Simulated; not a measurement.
# ZnCa2N2, LDA: a self-consistent calculation at fixed positions

Program: an electronic-structure code (development build), plane waves with its own PAW datasets. The cell matches entry 1005002 of the Crystallography Open Database, at 0.971 times its volume per atom.

## Input

Lengths are in Å, energies in eV and positions fractional. Keys for the starting density, mixing and convergence are left out.

```yaml
crystal:
  lattice:
    - [-1.77422281, 1.77422281, 6.26723722]
    - [1.77422281, -1.77422281, 6.26723722]
    - [1.77422281, 1.77422281, -6.26723722]
  atoms:
    - { symbol: Zn, position: [0.0, 0.0, 0.0] }
    - { symbol: Ca, position: [0.336, 0.336, 0.0] }
    - { symbol: Ca, position: [0.664, 0.664, 0.0] }
    - { symbol: "N", position: [0.1455, 0.1455, 0.0] }
    - { symbol: "N", position: [0.8545, 0.8545, 0.0] }
kpoints:
  mp_grid: { grid: [5, 5, 7], shift: [0.0, 0.0, 0.0] }
magnetization:
  spin_polarized: false
scf:
  occupations: { method: fermi_dirac }
  lower_state_search: "off"
hamiltonian:
  pseudopotentials: { kind: paw }
  xc: lda
basis:
  ecutwfc: 420
```

## Result

- Free energy: -7543.4528 eV per cell, -1508.6906 eV per atom (its zero depends on the PAW datasets)
- Energy extrapolated to zero smearing: -7543.4514 eV per cell
- Valence electrons: 42
- k-points at the start of the run: 54
- Spin: not polarised

Electrons near each atom are the smooth valence density's integral over a sphere (radii in Å: Zn 1.40, Ca 1.40, N 1.02). The spheres may overlap, only waves up to 11 Å⁻¹ are summed, and the values aren't ionic charges.

| Atom | Electrons |
|---|---|
| Zn 1 | 12.05 |
| Ca 2 | 8.65 |
| Ca 3 | 8.65 |
| N 4 | 4.80 |
| N 5 | 4.80 |

Long-wave Fourier components of the smooth valence density, as the integral over the cell of the density times exp(-iG·r), in electrons:

| h k l | d, Å | Re | Im |
|---|---|---|---|
| 1 1 -1 | 6.267 | 0.39 | 0.00 |
| 0 1 0 | 3.414 | 7.31 | 0.00 |
| 0 1 -1 | 3.414 | 7.31 | 0.00 |
| 1 0 0 | 3.414 | 7.31 | 0.00 |
| 1 0 -1 | 3.414 | 7.31 | 0.00 |
| 2 2 -2 | 3.134 | -4.51 | 0.00 |
| 1 2 -2 | 2.705 | 12.4 | 0.00 |
| 1 2 -1 | 2.705 | 12.4 | 0.00 |
| 2 1 -2 | 2.705 | 12.4 | 0.00 |
| 2 1 -1 | 2.705 | 12.4 | 0.00 |
| 0 0 1 | 2.509 | 22.7 | 0.00 |
| 1 -1 0 | 2.509 | 22.7 | 0.00 |
| 0 2 -1 | 2.329 | 1.61 | 0.00 |
| 1 1 0 | 2.329 | 1.61 | 0.00 |

This state isn't known to be the ground state.
